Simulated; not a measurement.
# Al2Si2Na2, r2SCAN: a self-consistent calculation at fixed positions

Program: an electronic-structure code (development build), plane waves with its own PAW datasets. The cell is disordered. It was generated, and needn't be a real material.

## Input

Lengths are in Å, energies in eV and positions fractional. Keys for the starting density, mixing and convergence are left out.

```yaml
crystal:
  lattice:
    - [5.496001, -1.247985, 0.76747]
    - [-0.348484, 4.979571, -0.406364]
    - [-0.111832, -0.28183, 5.039879]
  atoms:
    - { symbol: Al, position: [0.062232, 0.868366, 0.656488] }
    - { symbol: Al, position: [0.115485, 0.253705, 0.145597] }
    - { symbol: Si, position: [0.730811, 0.436092, 0.145218] }
    - { symbol: Si, position: [0.869112, 0.329809, 0.652917] }
    - { symbol: Na, position: [0.400214, 0.436161, 0.633326] }
    - { symbol: Na, position: [0.466198, 0.856099, 0.181212] }
kpoints:
  mp_grid: { grid: [4, 4, 4], shift: [0.5, 0.0, 0.5] }
magnetization:
  spin_polarized: false
scf:
  occupations: { method: fermi_dirac, width: 0.1263 }
  lower_state_search: "off"
hamiltonian:
  pseudopotentials: { kind: paw }
  xc: r2scan
basis:
  ecutwfc: 500
```

## Result

- Free energy: -5333.7705 eV per cell, -888.9617 eV per atom (its zero depends on the PAW datasets)
- Energy extrapolated to zero smearing: -5333.7114 eV per cell
- Valence electrons: 32
- k-points at the start of the run: 32
- Spin: not polarised

Electrons near each atom are the smooth valence density's integral over a sphere (radii in Å: Al 1.40, Si 1.40, Na 1.40). The spheres may overlap, only waves up to 11 Å⁻¹ are summed, and the values aren't ionic charges.

| Atom | Electrons |
|---|---|
| Al 1 | 1.82 |
| Al 2 | 1.84 |
| Si 3 | 3.05 |
| Si 4 | 3.12 |
| Na 5 | 8.39 |
| Na 6 | 8.32 |

Long-wave Fourier components of the smooth valence density, as the integral over the cell of the density times exp(-iG·r), in electrons:

| h k l | d, Å | Re | Im |
|---|---|---|---|
| 1 0 0 | 5.410 | -9.65 | -3.54 |
| 0 0 1 | 4.982 | -1.78 | -1.18 |
| 0 1 0 | 4.758 | -4.68 | -0.48 |
| 1 -1 0 | 4.216 | 0.17 | 4.60 |
| 1 0 1 | 3.842 | 2.02 | 5.89 |
| 0 1 -1 | 3.633 | -1.20 | 11.5 |
| 1 -1 1 | 3.511 | -3.46 | 9.37 |
| 1 0 -1 | 3.510 | -1.70 | -0.90 |
| 0 1 1 | 3.276 | 12.0 | -3.96 |
| 1 1 0 | 3.156 | 1.55 | -2.62 |
| 1 -1 -1 | 2.989 | -8.35 | -8.26 |
| 2 0 0 | 2.705 | 7.18 | 8.65 |
| 2 -1 0 | 2.705 | 1.63 | -8.34 |
| 1 1 -1 | 2.685 | 5.85 | -11.3 |

This state isn't known to be the ground state.
